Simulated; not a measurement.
# TbSi2Au2, PBE: a self-consistent calculation at fixed positions

Program: an electronic-structure code (development build), plane waves with its own PAW datasets. The cell is a known structure type with other elements put in, then strained and with its atoms displaced. It was generated, and needn't be a real material.

## Input

Lengths are in Å, energies in eV and positions fractional. Keys for the starting density, mixing and convergence are left out.

```yaml
crystal:
  lattice:
    - [-0.010819, 4.111505, -0.052523]
    - [4.076027, -0.010819, 0.022587]
    - [2.003282, 2.118525, -5.303972]
  atoms:
    - { symbol: Tb, position: [0.982126, 0.015653, 0.974097] }
    - { symbol: Si, position: [0.380773, 0.37199, 0.208862] }
    - { symbol: Si, position: [0.577821, 0.586257, 0.802773] }
    - { symbol: Au, position: [0.726971, 0.251455, 0.522309] }
    - { symbol: Au, position: [0.284612, 0.764976, 0.51145] }
kpoints:
  mp_grid: { grid: [5, 5, 4], shift: [0.0, 0.5, 0.5] }
magnetization:
  spin_polarized: false
scf:
  occupations: { method: fermi_dirac, width: 0.0385 }
  lower_state_search: "off"
hamiltonian:
  pseudopotentials: { kind: paw }
  xc: pbe
basis:
  ecutwfc: 420
```

## Result

- Free energy: -37510.7434 eV per cell, -7502.1487 eV per atom (its zero depends on the PAW datasets)
- Energy extrapolated to zero smearing: -37510.6558 eV per cell
- Valence electrons: 65
- k-points at the start of the run: 50
- Spin: not polarised

Electrons near each atom are the smooth valence density's integral over a sphere (radii in Å: Tb 1.40, Si 1.40, Au 1.40). The spheres may overlap, only waves up to 11 Å⁻¹ are summed, and the values aren't ionic charges.

| Atom | Electrons |
|---|---|
| Tb 1 | 16.92 |
| Si 2 | 3.67 |
| Si 3 | 3.89 |
| Au 4 | 18.10 |
| Au 5 | 18.11 |

Long-wave Fourier components of the smooth valence density, as its integral over the cell times exp(-iG·r), in electrons:

| h k l | d, Å | Re | Im |
|---|---|---|---|
| 0 0 1 | 5.287 | -14.7 | 5.92 |
| 1 0 1 | 3.865 | 14.3 | 2.89 |
| 0 1 0 | 3.817 | 11.9 | -1.80 |
| 1 0 0 | 3.799 | 5.56 | 1.33 |
| 0 1 1 | 3.789 | 10.3 | 0.62 |
| 1 -1 0 | 2.902 | -9.50 | 2.02 |
| 1 1 1 | 2.887 | -8.84 | 6.75 |
| 1 0 2 | 2.710 | 7.84 | 5.18 |
| 0 1 -1 | 2.681 | 9.08 | -2.77 |
| 0 1 2 | 2.652 | 10.0 | 2.53 |
| 0 0 2 | 2.644 | 28.9 | -0.90 |
| 1 0 -1 | 2.643 | 15.2 | -0.17 |
| 1 -1 1 | 2.572 | 29.7 | 1.91 |
| 1 1 2 | 2.545 | 28.6 | -2.37 |

A later search on this cell and these settings reached a state 3.7 meV per atom lower, so the state above isn't the ground state.
